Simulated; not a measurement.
# Ir2Si2Sm, PBE: a self-consistent calculation at fixed positions

Program: an electronic-structure code (development build), plane waves with its own PAW datasets. The cell matches entry 1539471 of the Crystallography Open Database, at 1.030 times its volume per atom.

## Input

Lengths are in Å, energies in eV and positions fractional. Keys for the starting density, mixing and convergence are left out.

```yaml
crystal:
  lattice:
    - [0.0, 4.102914, 0.0]
    - [4.102914, 0.0, 0.0]
    - [2.051457, 2.051457, -5.057198]
  atoms:
    - { symbol: Ir, position: [0.75, 0.25, 0.5] }
    - { symbol: Ir, position: [0.25, 0.75, 0.5] }
    - { symbol: Si, position: [0.375, 0.375, 0.25] }
    - { symbol: Si, position: [0.625, 0.625, 0.75] }
    - { symbol: Sm, position: [0.0, 0.0, 0.0] }
kpoints:
  mp_grid: { grid: [5, 5, 4], shift: [0.0, 0.0, 0.5] }
magnetization:
  spin_polarized: false
scf:
  occupations: { method: fermi_dirac }
  lower_state_search: "off"
hamiltonian:
  pseudopotentials: { kind: paw }
  xc: pbe
basis:
  ecutwfc: 420
```

## Result

- Free energy: -33387.5522 eV per cell, -6677.5104 eV per atom (its zero depends on the PAW datasets)
- Energy extrapolated to zero smearing: -33387.1524 eV per cell
- Valence electrons: 58
- k-points at the start of the run: 30
- Spin: not polarised

Electrons near each atom are the smooth valence density's integral over a sphere (radii in Å: Ir 1.40, Si 1.40, Sm 1.40). The spheres may overlap, only waves up to 11 Å⁻¹ are summed, and the values aren't ionic charges.

| Atom | Electrons |
|---|---|
| Ir 1 | 16.23 |
| Ir 2 | 16.23 |
| Si 3 | 3.97 |
| Si 4 | 3.97 |
| Sm 5 | 13.71 |

Long-wave Fourier components of the smooth valence density, as its integral over the cell times exp(-iG·r), in electrons:

| h k l | d, Å | Re | Im |
|---|---|---|---|
| 0 0 1 | 5.057 | -15.4 | 0.00 |
| 0 1 0 | 3.802 | 8.01 | 0.00 |
| 0 1 1 | 3.802 | 8.01 | 0.00 |
| 1 0 0 | 3.802 | 8.01 | 0.00 |
| 1 0 1 | 3.802 | 8.01 | 0.00 |
| 1 1 1 | 2.901 | -9.00 | 0.00 |
| 1 -1 0 | 2.901 | -9.00 | 0.00 |
| 0 1 2 | 2.605 | 8.35 | 0.00 |
| 0 1 -1 | 2.605 | 8.35 | 0.00 |
| 1 0 2 | 2.605 | 8.35 | 0.00 |
| 1 0 -1 | 2.605 | 8.35 | 0.00 |
| 0 0 2 | 2.529 | 22.1 | 0.00 |
| 1 1 0 | 2.517 | 23.3 | 0.00 |
| 1 1 2 | 2.517 | 23.3 | 0.00 |

This state isn't known to be the ground state.
